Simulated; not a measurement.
# Sr2Ti2O6, r2SCAN +U: a self-consistent calculation at fixed positions

Program: an electronic-structure code (development build), plane waves with its own PAW datasets. The cell matches entry 1512124 of the Crystallography Open Database, at 1.045 times its volume per atom.

## Input

Lengths are in Å, energies in eV and positions fractional. Keys for the starting density, mixing and convergence are left out.

```yaml
crystal:
  lattice:
    - [7.91290517, 0.0, 0.0]
    - [0.0, 3.95645259, 0.0]
    - [0.0, 0.0, 3.95645259]
  atoms:
    - { symbol: Sr, position: [0.25, 0.5, 0.5] }
    - { symbol: Sr, position: [0.75, 0.5, 0.5] }
    - { symbol: Ti, position: [0.0, 0.0, 0.0] }
    - { symbol: Ti, position: [0.5, 0.0, 0.0] }
    - { symbol: O, position: [0.25, 0.0, 0.0] }
    - { symbol: O, position: [0.75, 0.0, 0.0] }
    - { symbol: O, position: [0.0, 0.5, 0.0] }
    - { symbol: O, position: [0.5, 0.5, 0.0] }
    - { symbol: O, position: [0.0, 0.0, 0.5] }
    - { symbol: O, position: [0.5, 0.0, 0.5] }
kpoints:
  mp_grid: { grid: [3, 5, 5], shift: [0.0, 0.5, 0.5] }
magnetization:
  spin_polarized: true
scf:
  occupations: { method: fermi_dirac }
hamiltonian:
  pseudopotentials: { kind: paw }
  xc: r2scan
  hubbard:
    projectors: all-electron-ortho-atomic
    sites: [{ species: Ti, l: d, u_eff: 6.99 }]
basis:
  ecutwfc: 500
```

## Result

- Free energy: -15537.8827 eV per cell, -1553.7883 eV per atom (its zero depends on the PAW datasets)
- Energy extrapolated to zero smearing: -15537.8827 eV per cell
- Valence electrons: 80
- k-points at the start of the run: 12
- Spin: collinear, with every site's spin moment under 0.01 μB

Electrons near each atom are the smooth valence density's integral over a sphere (radii in Å: Sr 1.40, Ti 1.40, O 0.95). The spheres may overlap, only waves up to 11 Å⁻¹ are summed, and the values aren't ionic charges.

| Atom | Electrons |
|---|---|
| Sr 1 | 8.02 |
| Sr 2 | 8.02 |
| Ti 3 | 11.62 |
| Ti 4 | 11.62 |
| O 5 | 5.79 |
| O 6 | 5.79 |
| O 7 | 5.79 |
| O 8 | 5.79 |
| O 9 | 5.79 |
| O 10 | 5.79 |

Long-wave Fourier components of the smooth valence density, as its integral over the cell times exp(-iG·r), in electrons:

| h k l | d, Å | Re | Im |
|---|---|---|---|
| 0 0 1 | 3.957 | 15.0 | 0.00 |
| 0 1 0 | 3.957 | 15.0 | 0.00 |
| 2 0 0 | 3.957 | 15.0 | 0.00 |
| 0 1 1 | 2.798 | 12.9 | 0.00 |
| 0 1 -1 | 2.798 | 12.9 | 0.00 |
| 2 0 1 | 2.798 | 12.9 | 0.00 |
| 2 0 -1 | 2.798 | 12.9 | 0.00 |
| 2 1 0 | 2.798 | 12.9 | 0.00 |
| 2 -1 0 | 2.798 | 12.9 | 0.00 |
| 2 1 1 | 2.284 | -17.0 | 0.00 |
| 2 1 -1 | 2.284 | -17.0 | 0.00 |
| 2 -1 1 | 2.284 | -17.0 | 0.00 |
| 2 -1 -1 | 2.284 | -17.0 | 0.00 |
| 0 0 2 | 1.978 | 31.9 | 0.00 |

This state isn't known to be the ground state.
